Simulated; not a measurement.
# Se6PbCr, PBE: a self-consistent calculation at fixed positions

Program: an electronic-structure code (development build), plane waves with its own PAW datasets. The cell is a crystal's, with a point defect. It was generated, and needn't be a real material.

## Input

Lengths are in Å, energies in eV and positions fractional. Keys for the starting density, mixing and convergence are left out.

```yaml
crystal:
  lattice:
    - [6.337333, -0.001126, 0.017157]
    - [-3.169641, 5.498147, -0.007806]
    - [0.016559, -3.664225, 5.874503]
  atoms:
    - { symbol: Se, position: [0.243092, 0.836529, 0.748699] }
    - { symbol: Se, position: [0.922918, 0.156079, 0.802437] }
    - { symbol: Se, position: [0.627168, 0.552773, 0.800056] }
    - { symbol: Pb, position: [0.772015, 0.162329, 0.21274] }
    - { symbol: Se, position: [0.072448, 0.834981, 0.23004] }
    - { symbol: Se, position: [0.382395, 0.449352, 0.228741] }
    - { symbol: Cr, position: [0.024601, 0.031899, 0.016921] }
    - { symbol: Se, position: [0.473276, 0.973615, 0.474] }
kpoints:
  mp_grid: { grid: [4, 4, 3], shift: [0.0, 0.5, 0.0] }
magnetization:
  spin_polarized: false
scf:
  occupations: { method: fermi_dirac }
  lower_state_search: "off"
hamiltonian:
  pseudopotentials: { kind: paw }
  xc: pbe
basis:
  ecutwfc: 420
```

## Result

- Free energy: -48096.2589 eV per cell, -6012.0324 eV per atom (its zero depends on the PAW datasets)
- Energy extrapolated to zero smearing: -48096.1459 eV per cell
- Valence electrons: 124
- k-points at the start of the run: 24
- Spin: not polarised

Electrons near each atom are the smooth valence density's integral over a sphere (radii in Å: Se 1.40, Pb 1.40, Cr 1.40). The spheres may overlap, only waves up to 11 Å⁻¹ are summed, and the values aren't ionic charges.

| Atom | Electrons |
|---|---|
| Se 1 | 14.80 |
| Se 2 | 14.95 |
| Se 3 | 14.79 |
| Pb 4 | 12.05 |
| Se 5 | 14.87 |
| Se 6 | 14.99 |
| Cr 7 | 14.24 |
| Se 8 | 14.87 |

Long-wave Fourier components of the smooth valence density, as its integral over the cell times exp(-iG·r), in electrons:

| h k l | d, Å | Re | Im |
|---|---|---|---|
| 0 0 1 | 5.875 | 13.6 | -1.66 |
| 1 0 0 | 5.249 | 5.27 | -6.18 |
| 0 1 -1 | 5.248 | 3.95 | -7.29 |
| 1 -1 0 | 5.236 | 5.93 | -0.81 |
| 1 -1 1 | 4.670 | 27.9 | 0.79 |
| 0 1 0 | 4.665 | 25.6 | 3.07 |
| 1 0 -1 | 4.649 | 32.7 | 5.65 |
| 1 0 1 | 3.444 | 15.9 | 5.35 |
| 0 1 -2 | 3.438 | 18.2 | -3.90 |
| 1 -1 -1 | 3.429 | 26.5 | 6.25 |
| 1 -2 1 | 3.173 | -12.7 | 1.24 |
| 1 1 -1 | 3.172 | -10.3 | -4.56 |
| 2 -1 0 | 3.169 | -7.75 | 5.05 |
| 1 -1 2 | 2.973 | -9.02 | 4.64 |

This state isn't known to be the ground state.
